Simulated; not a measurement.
# Sb2Au2Na4, PBE: a self-consistent calculation at fixed positions

Program: an electronic-structure code (development build), plane waves with its own PAW datasets. The cell is strained, with displaced atoms. It was generated, and needn't be a real material.

## Input

Lengths are in Å, energies in eV and positions fractional. Keys for the starting density, mixing and convergence are left out.

```yaml
crystal:
  lattice:
    - [4.503707, 3.652623, 0.356111]
    - [4.598947, -3.769487, -0.105179]
    - [-0.157958, -0.356308, -5.97949]
  atoms:
    - { symbol: Sb, position: [0.223056, 0.796875, 0.730553] }
    - { symbol: Sb, position: [0.794179, 0.21086, 0.248474] }
    - { symbol: Au, position: [0.498836, 0.488439, 0.997896] }
    - { symbol: Au, position: [0.487433, 0.509308, 0.474399] }
    - { symbol: Na, position: [0.682825, 0.977559, 0.742744] }
    - { symbol: Na, position: [0.337044, 0.023728, 0.265886] }
    - { symbol: Na, position: [0.983257, 0.658039, 0.253482] }
    - { symbol: Na, position: [0.019458, 0.333904, 0.737631] }
kpoints:
  mp_grid: { grid: [3, 3, 3], shift: [0.5, 0.5, 0.5] }
magnetization:
  spin_polarized: false
scf:
  occupations: { method: fermi_dirac }
  lower_state_search: "off"
hamiltonian:
  pseudopotentials: { kind: paw }
  xc: pbe
basis:
  ecutwfc: 420
```

## Result

- Free energy: -45216.4454 eV per cell, -5652.0557 eV per atom (its zero depends on the PAW datasets)
- Energy extrapolated to zero smearing: -45216.4448 eV per cell
- Valence electrons: 104
- k-points at the start of the run: 14
- Spin: not polarised

Electrons near each atom are the smooth valence density's integral over a sphere (radii in Å: Sb 1.40, Au 1.40, Na 1.40). The spheres may overlap, only waves up to 11 Å⁻¹ are summed, and the values aren't ionic charges.

| Atom | Electrons |
|---|---|
| Sb 1 | 13.26 |
| Sb 2 | 13.31 |
| Au 3 | 18.01 |
| Au 4 | 17.83 |
| Na 5 | 8.26 |
| Na 6 | 8.27 |
| Na 7 | 8.28 |
| Na 8 | 8.25 |

Long-wave Fourier components of the smooth valence density, as the integral over the cell of the density times exp(-iG·r), in electrons:

| h k l | d, Å | Re | Im |
|---|---|---|---|
| 0 0 1 | 5.939 | -3.26 | -2.54 |
| 0 1 0 | 5.817 | -18.8 | -0.67 |
| 1 0 0 | 5.645 | -18.8 | -1.40 |
| 1 1 0 | 4.545 | 35.3 | 0.16 |
| 1 0 -1 | 4.383 | -11.2 | 1.19 |
| 0 1 1 | 4.287 | -12.3 | 0.11 |
| 0 1 -1 | 4.035 | 9.31 | -5.84 |
| 1 0 1 | 3.852 | 8.70 | 4.40 |
| 1 1 -1 | 3.712 | -0.68 | 2.78 |
| 1 -1 0 | 3.689 | -2.00 | 2.04 |
| 1 1 1 | 3.515 | 0.72 | 0.36 |
| 1 -1 -1 | 3.321 | 17.7 | -1.13 |
| 1 -1 1 | 2.975 | -13.9 | -2.57 |
| 0 0 2 | 2.969 | -21.0 | 1.67 |

This state isn't known to be the ground state.
